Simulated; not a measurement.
# Ge2YbRu2, PBE: a self-consistent calculation at fixed positions

Program: an electronic-structure code (development build), plane waves with its own PAW datasets. The cell is a known structure type with other elements put in, then strained and with its atoms displaced. It was generated, and needn't be a real material.

## Input

Lengths are in Å, energies in eV and positions fractional. Keys for the starting density, mixing and convergence are left out.

```yaml
crystal:
  lattice:
    - [0.000614, 4.199351, -0.089217]
    - [4.178659, 0.000614, 0.02663]
    - [2.058591, 2.203991, -4.894414]
  atoms:
    - { symbol: Ge, position: [0.3416, 0.396774, 0.215775] }
    - { symbol: Ge, position: [0.623971, 0.590522, 0.757104] }
    - { symbol: Yb, position: [0.972425, 0.94098, 0.015145] }
    - { symbol: Ru, position: [0.742177, 0.261016, 0.497723] }
    - { symbol: Ru, position: [0.284026, 0.731959, 0.505168] }
kpoints:
  mp_grid: { grid: [5, 5, 4], shift: [0.5, 0.0, 0.5] }
magnetization:
  spin_polarized: false
scf:
  occupations: { method: fermi_dirac }
  lower_state_search: "off"
hamiltonian:
  pseudopotentials: { kind: paw }
  xc: pbe
basis:
  ecutwfc: 420
```

## Result

- Free energy: -34143.8686 eV per cell, -6828.7737 eV per atom (its zero depends on the PAW datasets)
- Energy extrapolated to zero smearing: -34143.7694 eV per cell
- Valence electrons: 84
- k-points at the start of the run: 50
- Spin: not polarised

Electrons near each atom are the smooth valence density's integral over a sphere (radii in Å: Ge 1.40, Yb 1.40, Ru 1.40). The spheres may overlap, only waves up to 11 Å⁻¹ are summed, and the values aren't ionic charges.

| Atom | Electrons |
|---|---|
| Ge 1 | 13.58 |
| Ge 2 | 13.74 |
| Yb 3 | 22.10 |
| Ru 4 | 15.41 |
| Ru 5 | 15.33 |

Long-wave Fourier components of the smooth valence density, as its integral over the cell times exp(-iG·r), in electrons:

| h k l | d, Å | Re | Im |
|---|---|---|---|
| 0 0 1 | 4.859 | -2.98 | -1.43 |
| 1 0 1 | 3.914 | 3.92 | -2.47 |
| 0 1 0 | 3.857 | -2.76 | 6.02 |
| 0 1 1 | 3.821 | 4.88 | 3.27 |
| 1 0 0 | 3.794 | 1.55 | 1.98 |
| 1 1 1 | 2.962 | 14.3 | 12.9 |
| 1 -1 0 | 2.960 | 15.9 | 0.02 |
| 1 0 2 | 2.619 | 19.1 | 2.06 |
| 0 1 -1 | 2.576 | 23.3 | 6.37 |
| 1 -1 1 | 2.573 | 37.0 | -5.02 |
| 1 1 2 | 2.553 | 33.1 | 4.82 |
| 0 1 2 | 2.545 | 24.7 | 4.99 |
| 1 0 -1 | 2.513 | 27.6 | 4.01 |
| 1 1 0 | 2.506 | 29.7 | 6.70 |

This state isn't known to be the ground state.
